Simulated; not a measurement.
# SnHfPd, PBE: a self-consistent calculation at fixed positions

Program: an electronic-structure code (development build), plane waves with its own PAW datasets. The cell is disordered. It was generated, and needn't be a real material.

## Input

Lengths are in Å, energies in eV and positions fractional. Keys for the starting density, mixing and convergence are left out.

```yaml
crystal:
  lattice:
    - [4.26637, 0.114953, -0.376898]
    - [-0.259303, 3.833514, -0.258032]
    - [-0.033124, -0.807297, 4.008936]
  atoms:
    - { symbol: Sn, position: [0.972876, 0.693404, 0.878083] }
    - { symbol: Hf, position: [0.525752, 0.501152, 0.233962] }
    - { symbol: Pd, position: [0.218776, 0.103509, 0.578664] }
kpoints:
  mp_grid: { grid: [4, 5, 5], shift: [0.0, 0.0, 0.5] }
magnetization:
  spin_polarized: false
scf:
  occupations: { method: fermi_dirac }
  lower_state_search: "off"
hamiltonian:
  pseudopotentials: { kind: paw }
  xc: pbe
basis:
  ecutwfc: 420
```

## Result

- Free energy: -28718.4598 eV per cell, -9572.8199 eV per atom (its zero depends on the PAW datasets)
- Energy extrapolated to zero smearing: -28718.4233 eV per cell
- Valence electrons: 58
- k-points at the start of the run: 51
- Spin: not polarised

Electrons near each atom are the smooth valence density's integral over a sphere (radii in Å: Sn 1.40, Hf 1.40, Pd 1.40). The spheres may overlap, only waves up to 11 Å⁻¹ are summed, and the values aren't ionic charges.

| Atom | Electrons |
|---|---|
| Sn 1 | 12.55 |
| Hf 2 | 23.89 |
| Pd 3 | 17.49 |

Long-wave Fourier components of the smooth valence density, as the integral over the cell of the density times exp(-iG·r), in electrons:

| h k l | d, Å | Re | Im |
|---|---|---|---|
| 1 0 0 | 4.255 | -7.49 | -8.99 |
| 0 0 1 | 3.922 | -2.99 | -6.46 |
| 0 1 0 | 3.709 | -12.2 | 1.03 |
| 0 1 -1 | 3.146 | -10.6 | -8.03 |
| 1 0 -1 | 3.061 | -5.16 | -12.4 |
| 1 -1 0 | 2.888 | 23.7 | -17.8 |
| 1 0 1 | 2.734 | 8.52 | 32.4 |
| 1 1 0 | 2.713 | 7.41 | -5.88 |
| 1 1 -1 | 2.575 | 5.35 | 31.8 |
| 1 -1 1 | 2.486 | -0.42 | -11.5 |
| 0 1 1 | 2.395 | -11.1 | 25.9 |
| 1 -1 -1 | 2.192 | -9.48 | 11.5 |
| 2 0 0 | 2.127 | 10.2 | -5.30 |
| 1 1 1 | 1.996 | 0.08 | -6.43 |

This state isn't known to be the ground state.
